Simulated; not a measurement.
# Tl3Y3Mg3, a composed functional: a self-consistent calculation at fixed positions

Program: an electronic-structure code (development build), plane waves with its own PAW datasets. The cell matches entry 7222790 of the Crystallography Open Database, at 0.972 times its volume per atom.

## Input

Lengths are in Å, energies in eV and positions fractional. Keys for the starting density, mixing and convergence are left out.

```yaml
crystal:
  lattice:
    - [3.717507, 6.438911, 0.0]
    - [-3.717507, 6.438911, 0.0]
    - [0.0, 0.0, 4.555618]
  atoms:
    - { symbol: Tl, position: [0.3333, 0.3334, 0.5] }
    - { symbol: Tl, position: [0.6667, 0.6666, 0.5] }
    - { symbol: "Y", position: [0.5712, 0.4288, 0.0] }
    - { symbol: "Y", position: [0.4288, 0.0, 0.0] }
    - { symbol: "Y", position: [0.0, 0.5712, 0.0] }
    - { symbol: Tl, position: [0.0, 0.0, 0.0] }
    - { symbol: Mg, position: [0.2442, 0.7558, 0.5] }
    - { symbol: Mg, position: [0.7558, 0.0, 0.5] }
    - { symbol: Mg, position: [0.0, 0.2442, 0.5] }
kpoints:
  mp_grid: { grid: [2, 2, 2], shift: [0, 0, 0] }
magnetization:
  spin_polarized: false
scf:
  occupations: { method: fermi_dirac }
hamiltonian:
  pseudopotentials: { kind: paw }
  xc: { exchange: pbe, correlation: pbe, exx: { coeff: 0.095 } }
basis:
  ecutwfc: 420
```

## Result

The hybrid ran on the mesh above. Its free energy and density were then corrected to a 3×3×4 mesh, by adding the change that a PBE run showed between the two meshes.

- Free energy: -51656.6444 eV per cell, -5739.6272 eV per atom (its zero depends on the PAW datasets)
- Valence electrons: 102
- k-points at the start of the run: 6
- Spin: not polarised

Electrons near each atom are the smooth valence density's integral over a sphere (radii in Å: Tl 1.40, Y 1.40, Mg 1.40). The spheres may overlap, only waves up to 11 Å⁻¹ are summed, and the values aren't ionic charges.

| Atom | Electrons |
|---|---|
| Tl 1 | 11.57 |
| Tl 2 | 11.57 |
| Y 3 | 8.80 |
| Y 4 | 8.80 |
| Y 5 | 8.80 |
| Tl 6 | 11.52 |
| Mg 7 | 9.01 |
| Mg 8 | 9.01 |
| Mg 9 | 9.01 |

Long-wave Fourier components of the smooth valence density, as its integral over the cell times exp(-iG·r), in electrons:

| h k l | d, Å | Re | Im |
|---|---|---|---|
| 0 1 0 | 6.439 | 2.38 | 0.00 |
| 1 0 0 | 6.439 | 2.40 | 0.00 |
| 1 1 0 | 6.439 | 2.40 | 0.00 |
| 0 0 1 | 4.556 | -12.0 | 0.00 |
| 0 1 1 | 3.719 | 3.48 | 0.00 |
| 0 1 -1 | 3.719 | 3.48 | 0.00 |
| 1 0 1 | 3.719 | 3.47 | 0.00 |
| 1 0 -1 | 3.719 | 3.47 | 0.00 |
| 1 1 1 | 3.719 | 3.47 | 0.00 |
| 1 1 -1 | 3.719 | 3.47 | 0.00 |
| 1 2 0 | 3.717 | 10.8 | 4.32 |
| 1 -1 0 | 3.717 | 10.8 | 4.32 |
| 2 1 0 | 3.717 | 10.8 | -4.32 |
| 0 2 0 | 3.220 | 5.28 | 0.00 |

This state isn't known to be the ground state.
